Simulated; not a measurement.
# Ag4Ni2S8, PBE +U: a self-consistent calculation at fixed positions

Program: an electronic-structure code (development build), plane waves with its own PAW datasets. The cell is a known structure type with other elements put in, then strained and with its atoms displaced. It was generated, and needn't be a real material.

## Input

Lengths are in Å, energies in eV and positions fractional. Keys for the starting density, mixing and convergence are left out.

```yaml
crystal:
  lattice:
    - [0.021912, 5.209438, 5.199418]
    - [5.25482, 0.011999, 5.209331]
    - [5.275664, 5.240195, -0.008845]
  atoms:
    - { symbol: Ag, position: [0.634316, 0.626452, 0.601592] }
    - { symbol: Ag, position: [0.118521, 0.651593, 0.623715] }
    - { symbol: Ag, position: [0.628649, 0.628335, 0.124391] }
    - { symbol: Ag, position: [0.598733, 0.129575, 0.665162] }
    - { symbol: Ni, position: [0.997142, 0.992564, 0.007688], spin: 2.0 }
    - { symbol: Ni, position: [0.229317, 0.257498, 0.240575], spin: 2.0 }
    - { symbol: S, position: [0.371459, 0.411386, 0.378436] }
    - { symbol: S, position: [0.378248, 0.857354, 0.896998] }
    - { symbol: S, position: [0.393445, 0.375542, 0.827885] }
    - { symbol: S, position: [0.863157, 0.408206, 0.863751] }
    - { symbol: S, position: [0.838721, 0.403091, 0.372675] }
    - { symbol: S, position: [0.87052, 0.883474, 0.863207] }
    - { symbol: S, position: [0.395179, 0.833777, 0.39765] }
    - { symbol: S, position: [0.86682, 0.870418, 0.399985] }
kpoints:
  mp_grid: { grid: [3, 3, 3], shift: [0.5, 0.5, 0.5] }
magnetization:
  spin_polarized: true
scf:
  occupations: { method: methfessel_paxton, width: 0.2811 }
hamiltonian:
  pseudopotentials: { kind: paw }
  xc: pbe
  hubbard:
    sites: [{ species: Ni, l: d, u_eff: 1.14 }]
    projectors: all-electron-ortho-atomic
basis:
  ecutwfc: 420
```

## Result

- Free energy: -49252.9587 eV per cell, -3518.0685 eV per atom (its zero depends on the PAW datasets)
- Energy extrapolated to zero smearing: -49252.9532 eV per cell
- Valence electrons: 160
- k-points at the start of the run: 14
- Spin: collinear
- Total spin moment of the cell: about 2.5 μB

Electrons near each atom are the smooth valence density's integral over a sphere (radii in Å: Ag 1.40, Ni 1.38, S 1.32). The spheres may overlap, only waves up to 11 Å⁻¹ are summed, and the values aren't ionic charges. The spin moments are the program's own, from other spheres that don't overlap.

| Atom | Electrons | Spin moment, μB |
|---|---|---|
| Ag 1 | 18.26 | 0.01 |
| Ag 2 | 18.21 | 0.00 |
| Ag 3 | 18.22 | 0.00 |
| Ag 4 | 18.26 | 0.01 |
| Ni 5 | 17.39 | 0.78 |
| Ni 6 | 17.10 | 1.00 |
| S 7 | 5.14 | 0.06 |
| S 8 | 5.20 | 0.05 |
| S 9 | 5.40 | 0.05 |
| S 10 | 5.17 | 0.06 |
| S 11 | 5.30 | 0.06 |
| S 12 | 5.27 | 0.03 |
| S 13 | 5.32 | 0.04 |
| S 14 | 5.20 | 0.05 |

Long-wave Fourier components of the smooth valence density, as its integral over the cell times exp(-iG·r), in electrons:

| h k l | d, Å | Re | Im |
|---|---|---|---|
| 0 0 1 | 6.059 | -6.89 | 9.20 |
| 1 1 1 | 6.045 | -16.2 | -5.25 |
| 0 1 0 | 6.027 | -9.18 | 13.3 |
| 1 0 0 | 6.012 | -7.67 | 9.15 |
| 0 1 1 | 5.254 | 7.01 | -0.37 |
| 1 0 1 | 5.219 | 0.63 | -3.40 |
| 1 1 0 | 5.209 | -0.08 | -0.54 |
| 1 1 2 | 3.718 | 29.0 | -8.15 |
| 1 2 1 | 3.700 | 29.4 | 0.38 |
| 1 0 -1 | 3.699 | 28.3 | 4.40 |
| 0 1 -1 | 3.693 | 29.5 | -8.65 |
| 1 -1 0 | 3.688 | 30.2 | -4.01 |
| 2 1 1 | 3.680 | 29.0 | 4.42 |
| 0 1 2 | 3.172 | 26.9 | 39.4 |

This state isn't known to be the ground state.
